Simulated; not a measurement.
# BaNiF3, LDA with spin-orbit coupling: a self-consistent calculation at fixed positions

Program: an electronic-structure code (development build), plane waves with its own PAW datasets. The cell is a known structure type with other elements put in, then strained and with its atoms displaced. It was generated, and needn't be a real material.

## Input

Lengths are in Å, energies in eV and positions fractional. Keys for the starting density, mixing and convergence are left out.

```yaml
crystal:
  lattice:
    - [4.147372, -0.006283, -0.001071]
    - [-0.006283, 4.150339, -0.00216]
    - [-0.001071, -0.00216, 4.14749]
  atoms:
    - { symbol: Ba, position: [0.498362, 0.495972, 0.497278] }
    - { symbol: Ni, position: [0.012218, 0.99939, 0.003225], spin: 2, spin_axis: [-0.0947, 0.86726, -0.48877] }
    - { symbol: F, position: [0.009878, 0.501664, 0.004368] }
    - { symbol: F, position: [0.48508, 0.00057, 0.991008] }
    - { symbol: F, position: [0.993202, 0.999241, 0.504313] }
kpoints:
  mp_grid: { grid: [4, 4, 4], shift: [0.0, 0.0, 0.0] }
magnetization:
  noncollinear: true
  spin_orbit: true
scf:
  occupations: { method: cold, width: 0.1533 }
hamiltonian:
  pseudopotentials: { kind: paw_fr }
  xc: lda
basis:
  ecutwfc: 420
```

## Result

- Free energy: -13942.8331 eV per cell, -2788.5666 eV per atom (its zero depends on the PAW datasets)
- Energy extrapolated to zero smearing: -13942.8275 eV per cell
- Valence electrons: 49
- k-points at the start of the run: 64
- Spin: spinor wavefunctions
- Total spin moment of the cell: about (-0.1, 0.9, -0.5) μB

Electrons near each atom are the smooth valence density's integral over a sphere (radii in Å: Ba 1.40, Ni 1.38, F 0.96). The spheres may overlap, only waves up to 11 Å⁻¹ are summed, and the values aren't ionic charges. The spin moments are the program's own, under a smooth weight round each atom that overlaps its neighbours', so an atom can show some of a neighbour's spin and they needn't add up to the total.

| Atom | Electrons | Spin moment (x, y, z), μB |
|---|---|---|
| Ba 1 | 7.30 | 0.00, -0.01, 0.00 |
| Ni 2 | 17.76 | -0.09, 0.82, -0.46 |
| F 3 | 6.68 | -0.01, 0.07, -0.04 |
| F 4 | 6.68 | -0.01, 0.07, -0.04 |
| F 5 | 6.68 | -0.01, 0.07, -0.04 |

Long-wave Fourier components of the smooth valence density, as its integral over the cell times exp(-iG·r), in electrons:

| h k l | d, Å | Re | Im |
|---|---|---|---|
| 0 1 0 | 4.150 | 16.2 | -0.01 |
| 0 0 1 | 4.147 | 16.2 | -0.06 |
| 1 0 0 | 4.147 | 16.2 | -1.93 |
| 1 -1 0 | 2.938 | 11.4 | -1.17 |
| 0 1 -1 | 2.935 | 11.4 | -0.24 |
| 1 0 -1 | 2.933 | 11.4 | -1.54 |
| 0 1 1 | 2.932 | 11.4 | 0.53 |
| 1 0 1 | 2.932 | 11.4 | -2.60 |
| 1 1 0 | 2.929 | 11.4 | -0.70 |
| 1 -1 1 | 2.398 | -4.08 | -1.62 |
| 1 -1 -1 | 2.397 | -4.09 | -1.04 |
| 1 1 -1 | 2.394 | -4.07 | -0.96 |
| 1 1 1 | 2.391 | -4.04 | -1.54 |
| 0 2 0 | 2.075 | 24.4 | 0.06 |

This state isn't known to be the ground state.
